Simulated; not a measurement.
# AgO2Fe, a composed functional: a self-consistent calculation at fixed positions

Program: an electronic-structure code (development build), plane waves with its own PAW datasets. The cell is a slab in vacuum. It was generated, and needn't be a real material.

## Input

Lengths are in Å, energies in eV and positions fractional. Keys for the starting density, mixing and convergence are left out.

```yaml
crystal:
  lattice:
    - [3.092671, 0.0, 0.0]
    - [-1.390554, -6.31083, 0.0]
    - [0.0, 0.0, 11.02136]
  atoms:
    - { symbol: Ag, position: [0.697266, 0.028431, 0.161011] }
    - { symbol: O, position: [0.853524, 0.383597, 0.125111] }
    - { symbol: O, position: [0.457463, 0.688322, 0.202708] }
    - { symbol: Fe, position: [0.419251, 0.503748, 0.035437] }
kpoints:
  mp_grid: { grid: [6, 3, 1], shift: [0.5, 0.0, 0.0] }
magnetization:
  spin_polarized: false
scf:
  occupations: { method: fermi_dirac }
  lower_state_search: "off"
hamiltonian:
  pseudopotentials: { kind: paw }
  xc: { exchange: { rpw86: 0.43, b88: 0.57 }, correlation: lyp }
basis:
  ecutwfc: 420
```

## Result

- Free energy: -13249.6929 eV per cell, -3312.4232 eV per atom (its zero depends on the PAW datasets)
- Energy extrapolated to zero smearing: -13249.5624 eV per cell
- Valence electrons: 47
- k-points at the start of the run: 9
- Spin: not polarised

Electrons near each atom are the smooth valence density's integral over a sphere (radii in Å: Ag 1.40, O 0.95, Fe 1.40). The spheres may overlap, only waves up to 11 Å⁻¹ are summed, and the values aren't ionic charges.

| Atom | Electrons |
|---|---|
| Ag 1 | 17.83 |
| O 2 | 5.46 |
| O 3 | 5.30 |
| Fe 4 | 15.33 |

Long-wave Fourier components of the smooth valence density, as its integral over the cell times exp(-iG·r), in electrons:

| h k l | d, Å | Re | Im |
|---|---|---|---|
| 0 0 1 | 11.021 | 30.6 | -28.9 |
| 0 1 0 | 6.311 | -4.12 | -1.16 |
| 0 0 2 | 5.511 | 0.84 | -29.7 |
| 0 1 1 | 5.477 | -8.64 | -8.00 |
| 0 1 -1 | 5.477 | -8.50 | 3.27 |
| 0 1 2 | 4.151 | -19.6 | -5.37 |
| 0 1 -2 | 4.151 | -13.5 | 0.24 |
| 0 0 3 | 3.674 | -11.7 | -9.75 |
| 0 1 3 | 3.175 | -23.2 | 8.51 |
| 0 1 -3 | 3.175 | -13.4 | -5.78 |
| 0 2 0 | 3.155 | 21.2 | -3.73 |
| 0 2 1 | 3.034 | 13.2 | -10.6 |
| 0 2 -1 | 3.034 | 20.6 | 9.33 |
| 1 0 0 | 3.020 | -15.6 | 8.83 |

This state isn't known to be the ground state.
